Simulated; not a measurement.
# Hf2Hg4, HSE06: a self-consistent calculation at fixed positions

Program: an electronic-structure code (development build), plane waves with its own PAW datasets. The cell is a known structure type with other elements put in, then strained and with its atoms displaced. It was generated, and needn't be a real material.

## Input

Lengths are in Å, energies in eV and positions fractional. Keys for the starting density, mixing and convergence are left out.

```yaml
crystal:
  lattice:
    - [0.037545, 4.11667, 4.142683]
    - [4.241775, -0.034265, 4.214493]
    - [4.254283, 4.200988, -0.046773]
  atoms:
    - { symbol: Hf, position: [0.990965, 0.004719, 0.978573] }
    - { symbol: Hf, position: [0.251429, 0.23504, 0.242742] }
    - { symbol: Hg, position: [0.63313, 0.608519, 0.657881] }
    - { symbol: Hg, position: [0.14836, 0.643509, 0.544238] }
    - { symbol: Hg, position: [0.593532, 0.660305, 0.147879] }
    - { symbol: Hg, position: [0.59499, 0.152749, 0.608866] }
kpoints:
  mp_grid: { grid: [2, 2, 2], shift: [0, 0, 0] }
magnetization:
  spin_polarized: false
scf:
  occupations: { method: fermi_dirac }
hamiltonian:
  pseudopotentials: { kind: paw }
  xc: hse06
basis:
  ecutwfc: 420
```

## Result

The hybrid ran on the mesh above. Its free energy and density were then corrected to a 4×4×4 mesh, by adding the change that a PBE run showed between the two meshes.

- Free energy: -86707.6202 eV per cell, -14451.2700 eV per atom (its zero depends on the PAW datasets)
- Valence electrons: 132
- k-points at the start of the run: 8
- Spin: not polarised

Electrons near each atom are the smooth valence density's integral over a sphere (radii in Å: Hf 1.40, Hg 1.40). The spheres may overlap, only waves up to 11 Å⁻¹ are summed, and the values aren't ionic charges.

| Atom | Electrons |
|---|---|
| Hf 1 | 23.47 |
| Hf 2 | 23.48 |
| Hg 3 | 18.60 |
| Hg 4 | 18.71 |
| Hg 5 | 18.70 |
| Hg 6 | 18.60 |

Long-wave Fourier components of the smooth valence density, as its integral over the cell times exp(-iG·r), in electrons:

| h k l | d, Å | Re | Im |
|---|---|---|---|
| 0 0 1 | 4.908 | -5.33 | -3.21 |
| 0 1 0 | 4.888 | 1.37 | 1.51 |
| 1 1 1 | 4.835 | -0.28 | -1.84 |
| 1 0 0 | 4.777 | -7.07 | -3.01 |
| 0 1 1 | 4.229 | 11.1 | -0.53 |
| 1 1 0 | 4.201 | 4.30 | -1.71 |
| 1 0 1 | 4.175 | -6.20 | 3.31 |
| 0 1 -1 | 3.004 | 31.6 | -1.04 |
| 1 2 1 | 2.990 | 32.6 | 4.31 |
| 1 1 2 | 2.989 | 30.9 | 27.5 |
| 1 0 -1 | 2.971 | 37.1 | 4.15 |
| 1 -1 0 | 2.953 | 33.4 | -1.20 |
| 2 1 1 | 2.920 | 32.9 | 11.0 |
| 0 1 2 | 2.556 | 23.3 | 29.3 |

This state isn't known to be the ground state.
